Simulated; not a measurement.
# MgI2, a composed functional: a self-consistent calculation at fixed positions

Program: an electronic-structure code (development build), plane waves with its own PAW datasets. The cell is a known structure type with other elements put in, at an estimated volume. It was generated, and needn't be a real material.

## Input

Lengths are in Å, energies in eV and positions fractional. Keys for the starting density, mixing and convergence are left out.

```yaml
crystal:
  lattice:
    - [4.138554, 0.0, 0.0]
    - [-2.069277, 3.584096, 0.0]
    - [0.0, 0.0, 6.799829]
  atoms:
    - { symbol: Mg, position: [0.0, 0.0, 0.0] }
    - { symbol: I, position: [0.33333, 0.66667, 0.25] }
    - { symbol: I, position: [0.66667, 0.33333, 0.75] }
kpoints:
  mp_grid: { grid: [5, 5, 3], shift: [0.0, 0.0, 0.5] }
magnetization:
  spin_polarized: false
scf:
  occupations: { method: gaussian, width: 0.0262 }
  lower_state_search: "off"
hamiltonian:
  pseudopotentials: { kind: paw }
  xc: { exchange: r2scan, correlation: pbe }
basis:
  ecutwfc: 500
```

## Result

- Free energy: -16985.4958 eV per cell, -5661.8319 eV per atom (its zero depends on the PAW datasets)
- Energy extrapolated to zero smearing: -16985.4958 eV per cell
- Valence electrons: 44
- k-points at the start of the run: 12
- Spin: not polarised

Electrons near each atom are the smooth valence density's integral over a sphere (radii in Å: Mg 1.40, I 1.40). The spheres may overlap, only waves up to 11 Å⁻¹ are summed, and the values aren't ionic charges.

| Atom | Electrons |
|---|---|
| Mg 1 | 8.73 |
| I 2 | 15.16 |
| I 3 | 15.16 |

Long-wave Fourier components of the smooth valence density, as its integral over the cell times exp(-iG·r), in electrons:

| h k l | d, Å | Re | Im |
|---|---|---|---|
| 0 0 1 | 6.800 | 8.98 | 0.00 |
| 0 1 0 | 3.584 | -4.11 | 0.00 |
| 1 0 0 | 3.584 | -4.11 | 0.00 |
| 1 -1 0 | 3.584 | -4.11 | 0.00 |
| 0 0 2 | 3.400 | -15.0 | 0.00 |
| 0 1 1 | 3.171 | 25.5 | 0.00 |
| 0 1 -1 | 3.171 | -11.2 | 0.00 |
| 1 0 1 | 3.171 | -11.2 | 0.00 |
| 1 0 -1 | 3.171 | 25.5 | 0.00 |
| 1 -1 1 | 3.171 | 25.5 | 0.00 |
| 1 -1 -1 | 3.171 | -11.2 | 0.00 |
| 0 1 2 | 2.467 | 14.8 | 0.00 |
| 0 1 -2 | 2.467 | 14.7 | 0.00 |
| 1 0 2 | 2.467 | 14.7 | 0.00 |

This state isn't known to be the ground state.
